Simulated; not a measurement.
# Nd2O4Ni2, PBE: a self-consistent calculation at fixed positions

Program: an electronic-structure code (development build), plane waves with its own PAW datasets. The cell is strained, with displaced atoms. It was generated, and needn't be a real material.

## Input

Lengths are in Å, energies in eV and positions fractional. Keys for the starting density, mixing and convergence are left out.

```yaml
crystal:
  lattice:
    - [3.996533, 0.010918, 0.010616]
    - [0.010918, 3.975374, 0.028893]
    - [0.017767, 0.048356, 6.730049]
  atoms:
    - { symbol: Nd, position: [0.493368, 0.501991, 0.251471] }
    - { symbol: Nd, position: [0.51011, 0.503604, 0.744602] }
    - { symbol: O, position: [0.515857, 0.994438, 0.997534] }
    - { symbol: O, position: [0.499104, 0.011979, 0.508455] }
    - { symbol: O, position: [0.991232, 0.509665, 0.987857] }
    - { symbol: O, position: [0.015271, 0.476711, 0.484804] }
    - { symbol: Ni, position: [0.999817, 0.999202, 0.994543] }
    - { symbol: Ni, position: [0.015094, 0.001068, 0.499944] }
kpoints:
  mp_grid: { grid: [5, 5, 3], shift: [0.5, 0.0, 0.0] }
magnetization:
  spin_polarized: false
scf:
  occupations: { method: fermi_dirac }
  lower_state_search: "off"
hamiltonian:
  pseudopotentials: { kind: paw }
  xc: pbe
basis:
  ecutwfc: 420
```

## Result

- Free energy: -28614.4006 eV per cell, -3576.8001 eV per atom (its zero depends on the PAW datasets)
- Energy extrapolated to zero smearing: -28613.8121 eV per cell
- Valence electrons: 88
- k-points at the start of the run: 38
- Spin: not polarised

Electrons near each atom are the smooth valence density's integral over a sphere (radii in Å: Nd 1.40, O 0.95, Ni 1.38). The spheres may overlap, only waves up to 11 Å⁻¹ are summed, and the values aren't ionic charges.

| Atom | Electrons |
|---|---|
| Nd 1 | 11.47 |
| Nd 2 | 11.49 |
| O 3 | 5.64 |
| O 4 | 5.65 |
| O 5 | 5.64 |
| O 6 | 5.66 |
| Ni 7 | 17.93 |
| Ni 8 | 17.98 |

Long-wave Fourier components of the smooth valence density, as its integral over the cell times exp(-iG·r), in electrons:

| h k l | d, Å | Re | Im |
|---|---|---|---|
| 0 0 1 | 6.729 | -0.49 | 0.85 |
| 1 0 0 | 3.996 | 12.8 | -0.96 |
| 0 1 0 | 3.975 | 12.9 | -0.35 |
| 0 1 1 | 3.444 | 0.14 | 2.61 |
| 1 0 1 | 3.444 | -0.45 | 2.68 |
| 1 0 -1 | 3.428 | 1.31 | 2.53 |
| 0 1 -1 | 3.401 | 0.44 | 0.77 |
| 0 0 2 | 3.365 | 32.4 | 1.89 |
| 1 1 0 | 2.826 | 21.4 | -1.22 |
| 1 -1 0 | 2.811 | 21.5 | -0.38 |
| 1 1 1 | 2.619 | 0.38 | 1.76 |
| 1 -1 -1 | 2.600 | -0.93 | 0.29 |
| 1 1 -1 | 2.593 | -0.78 | 1.35 |
| 1 -1 1 | 2.588 | 0.37 | 0.72 |

This state isn't known to be the ground state.
